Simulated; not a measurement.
# LuF4, a composed functional: a self-consistent calculation at fixed positions

Program: an electronic-structure code (development build), plane waves with its own PAW datasets. The system is an isolated atom, molecule or cluster in a periodic box.

## Input

Lengths are in Å, energies in eV and positions fractional. Keys for the starting density, mixing and convergence are left out.

```yaml
crystal:
  lattice:
    - [11.682272, 0.0, 0.0]
    - [0.0, 11.682272, 0.0]
    - [0.0, 0.0, 11.682272]
  atoms:
    - { symbol: Lu, position: [0.5, 0.5, 0.5], spin: 1.0 }
    - { symbol: F, position: [0.619640696, 0.619640696, 0.619640696] }
    - { symbol: F, position: [0.619640696, 0.380359304, 0.380359304] }
    - { symbol: F, position: [0.380359304, 0.619640696, 0.380359304] }
    - { symbol: F, position: [0.380359304, 0.380359304, 0.619640696] }
kpoints:
  mp_grid: { grid: [1, 1, 1], shift: [0.0, 0.0, 0.0] }
magnetization:
  spin_polarized: true
scf:
  occupations: { method: cold, width: 0.098 }
hamiltonian:
  pseudopotentials: { kind: paw }
  xc:
    exchange: { pbe: { weight: 1.0, kappa: 0.798, mu: 0.2429 } }
    correlation: { pbe: { weight: 1.0, beta: 0.0888 } }
basis:
  ecutwfc: 420
```

## Result

- Free energy: -17988.5698 eV per cell, -3597.7140 eV per atom (its zero depends on the PAW datasets)
- Energy extrapolated to zero smearing: -17988.5711 eV per cell
- Valence electrons: 53
- k-points at the start of the run: 1
- Spin: collinear
- Total spin moment of the cell: about 1.0 μB

Electrons near each atom are the smooth valence density's integral over a sphere (radii in Å: Lu 1.40, F 0.96). The spheres may overlap, only waves up to 11 Å⁻¹ are summed, and the values aren't ionic charges. The spin moments are the program's own, from other spheres that don't overlap.

| Atom | Electrons | Spin moment, μB |
|---|---|---|
| Lu 1 | 22.41 | -0.01 |
| F 2 | 6.52 | 0.25 |
| F 3 | 6.52 | 0.25 |
| F 4 | 6.52 | 0.25 |
| F 5 | 6.52 | 0.25 |

Long-wave Fourier components of the smooth valence density, as its integral over the cell times exp(-iG·r), in electrons:

| h k l | d, Å | Re | Im |
|---|---|---|---|
| 0 0 1 | 11.682 | -44.0 | 0.00 |
| 0 1 0 | 11.682 | -44.0 | 0.00 |
| 1 0 0 | 11.682 | -44.0 | 0.00 |
| 0 1 1 | 8.261 | 37.5 | 0.00 |
| 0 1 -1 | 8.261 | 37.5 | 0.00 |
| 1 0 1 | 8.261 | 37.5 | 0.00 |
| 1 0 -1 | 8.261 | 37.5 | 0.00 |
| 1 1 0 | 8.261 | 37.5 | 0.00 |
| 1 -1 0 | 8.261 | 37.5 | 0.00 |
| 1 1 1 | 6.745 | -32.7 | -8.81 |
| 1 1 -1 | 6.745 | -32.7 | 8.81 |
| 1 -1 1 | 6.745 | -32.7 | 8.81 |
| 1 -1 -1 | 6.745 | -32.7 | -8.81 |
| 0 0 2 | 5.841 | 23.3 | 0.00 |

This state isn't known to be the ground state.
